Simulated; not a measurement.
# Os2P4, a composed functional: a self-consistent calculation at fixed positions

Program: an electronic-structure code (development build), plane waves with its own PAW datasets. The cell is a known structure type with other elements put in, at an estimated volume. It was generated, and needn't be a real material.

## Input

Lengths are in Å, energies in eV and positions fractional. Keys for the starting density, mixing and convergence are left out.

```yaml
crystal:
  lattice:
    - [5.27094364, 0.0, 0.0]
    - [0.0, 5.93297144, 0.0]
    - [0.0, 0.0, 2.84871037]
  atoms:
    - { symbol: Os, position: [0.0, 0.0, 0.0] }
    - { symbol: Os, position: [0.5, 0.5, 0.5] }
    - { symbol: P, position: [0.1848, 0.3596, 0.0] }
    - { symbol: P, position: [0.8152, 0.6404, 0.0] }
    - { symbol: P, position: [0.6848, 0.1404, 0.5] }
    - { symbol: P, position: [0.3152, 0.8596, 0.5] }
kpoints:
  mp_grid: { grid: [4, 3, 6], shift: [0.5, 0.5, 0.5] }
magnetization:
  spin_polarized: false
scf:
  occupations: { method: fermi_dirac }
  lower_state_search: "off"
hamiltonian:
  pseudopotentials: { kind: paw }
  xc: { exchange: r2scan, correlation: pbe }
basis:
  ecutwfc: 500
```

## Result

- Free energy: -25830.8922 eV per cell, -4305.1487 eV per atom (its zero depends on the PAW datasets)
- Energy extrapolated to zero smearing: -25830.8919 eV per cell
- Valence electrons: 52
- k-points at the start of the run: 12
- Spin: not polarised

Electrons near each atom are the smooth valence density's integral over a sphere (radii in Å: Os 1.40, P 1.39). The spheres may overlap, only waves up to 11 Å⁻¹ are summed, and the values aren't ionic charges.

| Atom | Electrons |
|---|---|
| Os 1 | 15.48 |
| Os 2 | 15.48 |
| P 3 | 4.98 |
| P 4 | 4.98 |
| P 5 | 4.98 |
| P 6 | 4.98 |

Long-wave Fourier components of the smooth valence density, as its integral over the cell times exp(-iG·r), in electrons:

| h k l | d, Å | Re | Im |
|---|---|---|---|
| 1 1 0 | 3.941 | 20.0 | 0.00 |
| 1 -1 0 | 3.941 | 20.0 | 0.00 |
| 0 2 0 | 2.966 | 16.6 | 0.00 |
| 2 0 0 | 2.635 | 12.2 | 0.00 |
| 1 2 0 | 2.585 | 4.02 | 0.00 |
| 1 -2 0 | 2.585 | -4.02 | 0.00 |
| 0 1 1 | 2.568 | 12.3 | 0.00 |
| 0 1 -1 | 2.568 | 12.3 | 0.00 |
| 1 0 1 | 2.506 | 16.7 | 0.00 |
| 1 0 -1 | 2.506 | 16.7 | 0.00 |
| 2 1 0 | 2.409 | -2.05 | 0.00 |
| 2 -1 0 | 2.409 | 2.05 | 0.00 |
| 1 1 1 | 2.309 | -2.20 | 0.00 |
| 1 1 -1 | 2.309 | -2.20 | 0.00 |

This state isn't known to be the ground state.
